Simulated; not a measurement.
# Pr2S4Rb2, PBE: a self-consistent calculation at fixed positions

Program: an electronic-structure code (development build), plane waves with its own PAW datasets. The cell matches entry 4030792 of the Crystallography Open Database, at 1.021 times its volume per atom.

## Input

Lengths are in Å, energies in eV and positions fractional. Keys for the starting density, mixing and convergence are left out.

```yaml
crystal:
  lattice:
    - [0.0, 2.45359425, 15.36860156]
    - [4.24974203, 0.0, 0.0]
    - [0.0, -2.45359425, 7.68430078]
  atoms:
    - { symbol: Pr, position: [0.0, 0.5, 0.5], spin: 2.0 }
    - { symbol: Pr, position: [0.5, 0.0, 0.5], spin: 2.0 }
    - { symbol: S, position: [0.2329, 0.0, 0.2329] }
    - { symbol: S, position: [0.7329, 0.5, 0.2329] }
    - { symbol: S, position: [0.2671, 0.5, 0.7671] }
    - { symbol: S, position: [0.7671, 0.0, 0.7671] }
    - { symbol: Rb, position: [0.0, 0.0, 0.0] }
    - { symbol: Rb, position: [0.5, 0.5, 0.0] }
kpoints:
  mp_grid: { grid: [3, 4, 5], shift: [0.0, 0.0, 0.0] }
magnetization:
  spin_polarized: true
scf:
  occupations: { method: fermi_dirac, width: 0.0261 }
hamiltonian:
  pseudopotentials: { kind: paw }
  xc: pbe
basis:
  ecutwfc: 420
```

## Result

- Free energy: -24026.6175 eV per cell, -3003.3272 eV per atom (its zero depends on the PAW datasets)
- Energy extrapolated to zero smearing: -24026.6153 eV per cell
- Valence electrons: 68
- k-points at the start of the run: 31 (the crystal's symmetry wasn't imposed)
- Spin: collinear
- Total spin moment of the cell: about 4.0 μB

Electrons near each atom are the smooth valence density's integral over a sphere (radii in Å: Pr 1.40, S 1.32, Rb 1.40). The spheres may overlap, only waves up to 11 Å⁻¹ are summed, and the values aren't ionic charges. The spin moments are the program's own, from other spheres that don't overlap.

| Atom | Electrons | Spin moment, μB |
|---|---|---|
| Pr 1 | 10.35 | 2.01 |
| Pr 2 | 10.35 | 2.01 |
| S 3 | 5.34 | -0.04 |
| S 4 | 5.34 | -0.04 |
| S 5 | 5.34 | -0.04 |
| S 6 | 5.34 | -0.04 |
| Rb 7 | 7.47 | 0.00 |
| Rb 8 | 7.47 | 0.00 |

Long-wave Fourier components of the smooth valence density, as its integral over the cell times exp(-iG·r), in electrons:

| h k l | d, Å | Re | Im |
|---|---|---|---|
| 2 0 1 | 7.684 | -13.6 | 0.00 |
| 4 0 2 | 3.842 | 13.6 | 0.00 |
| 0 0 1 | 3.634 | -2.16 | 0.00 |
| 1 1 0 | 3.634 | -2.16 | 0.00 |
| 1 -1 0 | 3.634 | -2.16 | 0.00 |
| 2 0 0 | 3.506 | 10.2 | 0.00 |
| 1 1 1 | 3.506 | 10.2 | 0.00 |
| 1 -1 1 | 3.506 | 10.2 | 0.00 |
| 2 0 2 | 3.102 | 30.9 | 0.00 |
| 3 1 1 | 3.102 | 30.9 | 0.00 |
| 3 -1 1 | 3.102 | 30.9 | 0.00 |
| 4 0 1 | 2.876 | 2.37 | 0.00 |
| 3 1 2 | 2.876 | 2.35 | 0.00 |
| 3 -1 2 | 2.876 | 2.35 | 0.00 |

This state isn't known to be the ground state. An open f shell has many self-consistent states, and a run often ends in a higher one.
